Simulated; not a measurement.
# Cd4O2, PBE0: a self-consistent calculation at fixed positions

Program: an electronic-structure code (development build), plane waves with its own PAW datasets. The cell is a known structure type with other elements put in, then strained and with its atoms displaced. It was generated, and needn't be a real material.

## Input

Lengths are in Å, energies in eV and positions fractional. Keys for the starting density, mixing and convergence are left out.

```yaml
crystal:
  lattice:
    - [4.101671, 0.07466, 0.061495]
    - [-1.986178, 3.565274, -0.023053]
    - [0.150631, 0.021764, 10.092336]
  atoms:
    - { symbol: Cd, position: [0.00546, 0.015243, 0.379877] }
    - { symbol: Cd, position: [0.004924, 0.987206, 0.619628] }
    - { symbol: Cd, position: [0.64927, 0.323589, 0.024957] }
    - { symbol: Cd, position: [0.33344, 0.660636, 0.982289] }
    - { symbol: O, position: [0.648819, 0.362018, 0.311575] }
    - { symbol: O, position: [0.35892, 0.700346, 0.696229] }
kpoints:
  mp_grid: { grid: [4, 4, 1], shift: [0, 0, 0] }
magnetization:
  spin_polarized: false
scf:
  occupations: { method: fermi_dirac }
hamiltonian:
  pseudopotentials: { kind: paw }
  xc: pbe0
basis:
  ecutwfc: 420
```

## Result

The hybrid ran on the mesh above. Its free energy and density were then corrected to a 5×5×2 mesh, by adding the change that a PBE run showed between the two meshes.

- Free energy: -34156.7704 eV per cell, -5692.7951 eV per atom (its zero depends on the PAW datasets)
- Valence electrons: 92
- k-points at the start of the run: 10
- Spin: not polarised

Electrons near each atom are the smooth valence density's integral over a sphere (radii in Å: Cd 1.40, O 0.95). The spheres may overlap, only waves up to 11 Å⁻¹ are summed, and the values aren't ionic charges.

| Atom | Electrons |
|---|---|
| Cd 1 | 18.56 |
| Cd 2 | 18.55 |
| Cd 3 | 19.02 |
| Cd 4 | 19.02 |
| O 5 | 5.43 |
| O 6 | 5.43 |

Long-wave Fourier components of the smooth valence density, as its integral over the cell times exp(-iG·r), in electrons:

| h k l | d, Å | Re | Im |
|---|---|---|---|
| 0 0 1 | 10.089 | 5.77 | -0.80 |
| 0 0 2 | 5.044 | 26.7 | -1.08 |
| 1 0 0 | 3.618 | 7.21 | -1.71 |
| 0 1 0 | 3.601 | 10.2 | -0.01 |
| 1 -1 0 | 3.508 | 11.8 | -1.45 |
| 1 0 1 | 3.437 | -24.4 | -0.20 |
| 0 1 1 | 3.395 | -46.3 | 1.07 |
| 0 1 -1 | 3.388 | -20.5 | -2.26 |
| 1 0 -1 | 3.376 | -44.9 | -0.73 |
| 0 0 3 | 3.363 | 53.3 | -2.38 |
| 1 -1 1 | 3.338 | -42.6 | -0.30 |
| 1 -1 -1 | 3.289 | -22.6 | 2.21 |
| 1 0 2 | 2.980 | -6.95 | -0.09 |
| 0 1 2 | 2.936 | -6.27 | -2.12 |

This state isn't known to be the ground state.
